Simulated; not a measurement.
# Pd, r2SCAN: a self-consistent calculation at fixed positions

Program: an electronic-structure code (development build), plane waves with its own PAW datasets. The cell is a known structure type with other elements put in, then strained and with its atoms displaced. It was generated, and needn't be a real material.

## Input

Lengths are in Å, energies in eV and positions fractional. Keys for the starting density, mixing and convergence are left out.

```yaml
crystal:
  lattice:
    - [-0.014458, 1.831502, 1.82832]
    - [1.795409, -0.013866, 1.827727]
    - [1.787461, 1.822961, -0.005918]
  atoms:
    - { symbol: Pd, position: [0.939016, 0.199309, 0.784369] }
kpoints:
  mp_grid: { grid: [8, 8, 8], shift: [0.0, 0.0, 0.5] }
magnetization:
  spin_polarized: false
scf:
  occupations: { method: fermi_dirac }
  lower_state_search: "off"
hamiltonian:
  pseudopotentials: { kind: paw }
  xc: r2scan
basis:
  ecutwfc: 500
```

## Result

- Free energy: -6985.2658 eV per cell, -6985.2658 eV per atom (its zero depends on the PAW datasets)
- Energy extrapolated to zero smearing: -6985.2412 eV per cell
- Valence electrons: 18
- k-points at the start of the run: 256
- Spin: not polarised

Electrons near each atom are the smooth valence density's integral over a sphere (radii in Å: Pd 1.40). The spheres may overlap, only waves up to 11 Å⁻¹ are summed, and the values aren't ionic charges.

| Atom | Electrons |
|---|---|
| Pd 1 | 17.94 |

Long-wave Fourier components of the smooth valence density, as its integral over the cell times exp(-iG·r), in electrons:

| h k l | d, Å | Re | Im |
|---|---|---|---|
| 1 0 0 | 2.112 | 7.43 | 3.00 |
| 0 1 0 | 2.111 | 2.51 | -7.61 |
| 0 0 1 | 2.099 | 1.70 | 7.75 |
| 1 1 1 | 2.090 | 6.98 | 3.69 |
| 1 0 1 | 1.834 | -1.07 | 6.35 |
| 1 1 0 | 1.831 | 4.14 | -4.90 |
| 0 1 1 | 1.799 | 6.19 | 0.64 |
| 0 1 -1 | 1.298 | -2.36 | -1.40 |
| 2 1 1 | 1.294 | 1.76 | 2.08 |
| 1 -1 0 | 1.292 | -0.17 | 2.70 |
| 1 0 -1 | 1.285 | 1.50 | -2.19 |
| 1 2 1 | 1.281 | 1.89 | -1.82 |
| 1 1 2 | 1.276 | -0.69 | 2.50 |
| 1 -1 1 | 1.108 | -1.39 | 0.21 |

This state isn't known to be the ground state.
